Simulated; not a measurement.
# Co2Dy2Al, PBE: a self-consistent calculation at fixed positions

Program: an electronic-structure code (development build), plane waves with its own PAW datasets. The cell is a known structure type with other elements put in, at an estimated volume. It was generated, and needn't be a real material.

## Input

Lengths are in Å, energies in eV and positions fractional. Keys for the starting density, mixing and convergence are left out.

```yaml
crystal:
  lattice:
    - [0.0, 5.491494, 0.0]
    - [4.098371, 0.0, 0.0]
    - [2.049186, 2.745747, -4.306088]
  atoms:
    - { symbol: Co, position: [0.7307, 0.5, 0.0], spin: 3, spin_axis: [0.37239, 0.49897, -0.78253] }
    - { symbol: Co, position: [0.2693, 0.5, 0.0], spin: -3, spin_axis: [0.37239, 0.49897, -0.78253] }
    - { symbol: Dy, position: [0.29762, 0.79762, 0.40476], spin: 5, spin_axis: [0.37239, 0.49897, -0.78253] }
    - { symbol: Dy, position: [0.70238, 0.20238, 0.59524], spin: -5, spin_axis: [0.37239, 0.49897, -0.78253] }
    - { symbol: Al, position: [0.0, 0.0, 0.0] }
kpoints:
  mp_grid: { grid: [4, 5, 4], shift: [0.0, 0.5, 0.5] }
magnetization:
  noncollinear: true
  spin_orbit: false
scf:
  occupations: { method: fermi_dirac }
hamiltonian:
  pseudopotentials: { kind: paw }
  xc: pbe
basis:
  ecutwfc: 420
```

## Result

- Free energy: -32002.2467 eV per cell, -6400.4493 eV per atom (its zero depends on the PAW datasets)
- Energy extrapolated to zero smearing: -32002.0363 eV per cell
- Valence electrons: 77
- k-points at the start of the run: 40
- Spin: spinor wavefunctions
- Total spin moment of the cell: about (0.0, 0.0, 0.0) μB

Electrons near each atom are the smooth valence density's integral over a sphere (radii in Å: Co 1.39, Dy 1.40, Al 1.40). The spheres may overlap, only waves up to 11 Å⁻¹ are summed, and the values aren't ionic charges. The spin moments are the program's own, under a smooth weight round each atom that overlaps its neighbours', so an atom can show some of a neighbour's spin and they needn't add up to the total.

| Atom | Electrons | Spin moment (x, y, z), μB |
|---|---|---|
| Co 1 | 16.67 | -0.01, -0.01, 0.01 |
| Co 2 | 16.67 | 0.01, 0.01, -0.01 |
| Dy 3 | 17.83 | 1.70, 2.28, -3.58 |
| Dy 4 | 17.83 | -1.70, -2.28, 3.58 |
| Al 5 | 2.23 | 0.00, 0.00, 0.00 |

Long-wave Fourier components of the smooth valence density, as its integral over the cell times exp(-iG·r), in electrons:

| h k l | d, Å | Re | Im |
|---|---|---|---|
| 1 0 0 | 4.630 | -11.5 | 0.00 |
| 1 0 1 | 4.630 | -11.5 | 0.00 |
| 0 0 1 | 4.306 | 5.12 | 0.00 |
| 0 1 0 | 3.701 | -18.3 | 0.00 |
| 0 1 1 | 3.701 | -18.3 | 0.00 |
| 1 -1 0 | 3.284 | -22.9 | 0.00 |
| 1 1 1 | 3.284 | -22.9 | 0.00 |
| 2 0 1 | 2.746 | 0.58 | 0.00 |
| 1 -1 -1 | 2.611 | 21.7 | 0.00 |
| 1 1 0 | 2.611 | 21.7 | 0.00 |
| 1 1 2 | 2.611 | 21.7 | 0.00 |
| 1 -1 1 | 2.611 | 21.7 | 0.00 |
| 1 0 2 | 2.544 | 14.7 | 0.00 |
| 1 0 -1 | 2.544 | 14.7 | 0.00 |

This state isn't known to be the ground state. An open f shell has many self-consistent states, and a run often ends in a higher one.
